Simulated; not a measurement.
# Pt10Zn10, PBE: a self-consistent calculation at fixed positions

Program: an electronic-structure code (development build), plane waves with its own PAW datasets. The cell is a slab in vacuum. It was generated, and needn't be a real material.

## Input

Lengths are in Å, energies in eV and positions fractional. Keys for the starting density, mixing and convergence are left out.

```yaml
crystal:
  lattice:
    - [4.100284, 0.0, 0.0]
    - [-2.050806, -4.10298, 0.0]
    - [0.0, 0.0, 26.980771]
  atoms:
    - { symbol: Pt, position: [0.053797, 0.918511, 0.026814] }
    - { symbol: Pt, position: [0.501576, 0.700236, 0.080251] }
    - { symbol: Pt, position: [0.915982, 0.483966, 0.147939] }
    - { symbol: Pt, position: [0.325132, 0.199992, 0.205948] }
    - { symbol: Pt, position: [0.650853, 0.957051, 0.277298] }
    - { symbol: Pt, position: [0.983924, 0.790975, 0.345954] }
    - { symbol: Pt, position: [0.431696, 0.482914, 0.415698] }
    - { symbol: Pt, position: [0.734702, 0.233751, 0.48662] }
    - { symbol: Pt, position: [0.111208, 0.978096, 0.547964] }
    - { symbol: Pt, position: [0.447546, 0.682608, 0.599179] }
    - { symbol: Zn, position: [0.787127, 0.349822, 0.05667] }
    - { symbol: Zn, position: [0.177674, 0.118322, 0.112147] }
    - { symbol: Zn, position: [0.517404, 0.765728, 0.183831] }
    - { symbol: Zn, position: [0.959358, 0.600824, 0.249022] }
    - { symbol: Zn, position: [0.335665, 0.342478, 0.307958] }
    - { symbol: Zn, position: [0.593633, 0.090849, 0.380951] }
    - { symbol: Zn, position: [0.978248, 0.848838, 0.452587] }
    - { symbol: Zn, position: [0.433102, 0.559796, 0.514803] }
    - { symbol: Zn, position: [0.81264, 0.314423, 0.566418] }
    - { symbol: Zn, position: [0.214277, 0.141891, 0.653485] }
kpoints:
  mp_grid: { grid: [5, 5, 1], shift: [0.0, 0.0, 0.0] }
magnetization:
  spin_polarized: false
scf:
  occupations: { method: fermi_dirac }
  lower_state_search: "off"
hamiltonian:
  pseudopotentials: { kind: paw }
  xc: pbe
basis:
  ecutwfc: 420
```

## Result

- Free energy: -158423.2066 eV per cell, -7921.1603 eV per atom (its zero depends on the PAW datasets)
- Energy extrapolated to zero smearing: -158423.1044 eV per cell
- Valence electrons: 300
- k-points at the start of the run: 13
- Spin: not polarised

Electrons near each atom are the smooth valence density's integral over a sphere (radii in Å: Pt 1.40, Zn 1.40). The spheres may overlap, only waves up to 11 Å⁻¹ are summed, and the values aren't ionic charges.

| Atom | Electrons |
|---|---|
| Pt 1 | 16.97 |
| Pt 2 | 17.12 |
| Pt 3 | 17.11 |
| Pt 4 | 17.09 |
| Pt 5 | 17.08 |
| Pt 6 | 17.04 |
| Pt 7 | 17.04 |
| Pt 8 | 17.24 |
| Pt 9 | 17.15 |
| Pt 10 | 17.02 |
| Zn 11 | 11.57 |
| Zn 12 | 11.65 |
| Zn 13 | 11.69 |
| Zn 14 | 11.41 |
| Zn 15 | 11.39 |
| Zn 16 | 11.54 |
| Zn 17 | 11.57 |
| Zn 18 | 11.84 |
| Zn 19 | 12.00 |
| Zn 20 | 10.87 |

Long-wave Fourier components of the smooth valence density, as its integral over the cell times exp(-iG·r), in electrons:

| h k l | d, Å | Re | Im |
|---|---|---|---|
| 0 0 1 | 26.981 | -58.0 | -112 |
| 0 0 2 | 13.490 | 37.4 | -56.5 |
| 0 0 3 | 8.994 | -14.2 | -0.92 |
| 0 0 4 | 6.745 | -4.04 | -38.2 |
| 0 0 5 | 5.396 | 1.93 | -10.9 |
| 0 0 6 | 4.497 | -7.49 | -16.7 |
| 0 1 0 | 4.103 | 6.80 | 4.02 |
| 0 1 1 | 4.056 | 5.57 | 11.1 |
| 0 1 -1 | 4.056 | -7.94 | 4.89 |
| 0 1 2 | 3.925 | -3.97 | 7.56 |
| 0 1 -2 | 3.925 | 2.69 | -5.80 |
| 0 0 7 | 3.854 | -4.24 | -9.66 |
| 0 1 3 | 3.733 | 22.1 | 20.8 |
| 0 1 -3 | 3.733 | 22.2 | 5.74 |

This state isn't known to be the ground state.
